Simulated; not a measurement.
# Te4K4Na4, PBE: a self-consistent calculation at fixed positions

Program: an electronic-structure code (development build), plane waves with its own PAW datasets. The cell matches entry 7222984 of the Crystallography Open Database, at 1.028 times its volume per atom.

## Input

Lengths are in Å, energies in eV and positions fractional. Keys for the starting density, mixing and convergence are left out.

```yaml
crystal:
  lattice:
    - [8.60090673, 0.0, 0.0]
    - [0.0, 5.18214472, 0.0]
    - [0.0, 0.0, 9.35188368]
  atoms:
    - { symbol: Te, position: [0.2886, 0.25, 0.8934] }
    - { symbol: Te, position: [0.2114, 0.75, 0.3934] }
    - { symbol: Te, position: [0.7886, 0.25, 0.6066] }
    - { symbol: Te, position: [0.7114, 0.75, 0.1066] }
    - { symbol: K, position: [0.0133, 0.25, 0.1847] }
    - { symbol: K, position: [0.4867, 0.75, 0.6847] }
    - { symbol: K, position: [0.5133, 0.25, 0.3153] }
    - { symbol: K, position: [0.9867, 0.75, 0.8153] }
    - { symbol: Na, position: [0.147, 0.25, 0.5751] }
    - { symbol: Na, position: [0.353, 0.75, 0.0751] }
    - { symbol: Na, position: [0.647, 0.25, 0.9249] }
    - { symbol: Na, position: [0.853, 0.75, 0.4249] }
kpoints:
  mp_grid: { grid: [2, 4, 2], shift: [0.0, 0.5, 0.0] }
magnetization:
  spin_polarized: true
scf:
  occupations: { method: gaussian, width: 0.2229 }
hamiltonian:
  pseudopotentials: { kind: paw }
  xc: pbe
basis:
  ecutwfc: 420
```

## Result

- Free energy: -40028.7512 eV per cell, -3335.7293 eV per atom (its zero depends on the PAW datasets)
- Energy extrapolated to zero smearing: -40028.7512 eV per cell
- Valence electrons: 136
- k-points at the start of the run: 8
- Spin: collinear, with every site's spin moment under 0.01 μB

Electrons near each atom are the smooth valence density's integral over a sphere (radii in Å: Te 1.40, K 1.40, Na 1.40). The spheres may overlap, only waves up to 11 Å⁻¹ are summed, and the values aren't ionic charges.

| Atom | Electrons |
|---|---|
| Te 1 | 14.16 |
| Te 2 | 14.16 |
| Te 3 | 14.16 |
| Te 4 | 14.16 |
| K 5 | 7.82 |
| K 6 | 7.82 |
| K 7 | 7.82 |
| K 8 | 7.82 |
| Na 9 | 8.26 |
| Na 10 | 8.26 |
| Na 11 | 8.26 |
| Na 12 | 8.26 |

Long-wave Fourier components of the smooth valence density, as its integral over the cell times exp(-iG·r), in electrons:

| h k l | d, Å | Re | Im |
|---|---|---|---|
| 1 0 1 | 6.331 | -16.2 | 0.00 |
| 1 0 -1 | 6.331 | -16.2 | 0.00 |
| 0 0 2 | 4.676 | 11.2 | 0.00 |
| 0 1 1 | 4.533 | 20.7 | 0.00 |
| 0 1 -1 | 4.533 | -20.7 | 0.00 |
| 2 0 0 | 4.301 | -25.9 | 0.00 |
| 1 0 2 | 4.108 | 24.4 | 0.00 |
| 1 0 -2 | 4.108 | -24.4 | 0.00 |
| 1 1 1 | 4.010 | -15.7 | 0.00 |
| 1 1 -1 | 4.010 | -15.7 | 0.00 |
| 1 -1 1 | 4.010 | 15.7 | 0.00 |
| 1 -1 -1 | 4.010 | 15.7 | 0.00 |
| 2 0 1 | 3.907 | -4.39 | 0.00 |
| 2 0 -1 | 3.907 | 4.39 | 0.00 |

This state isn't known to be the ground state.
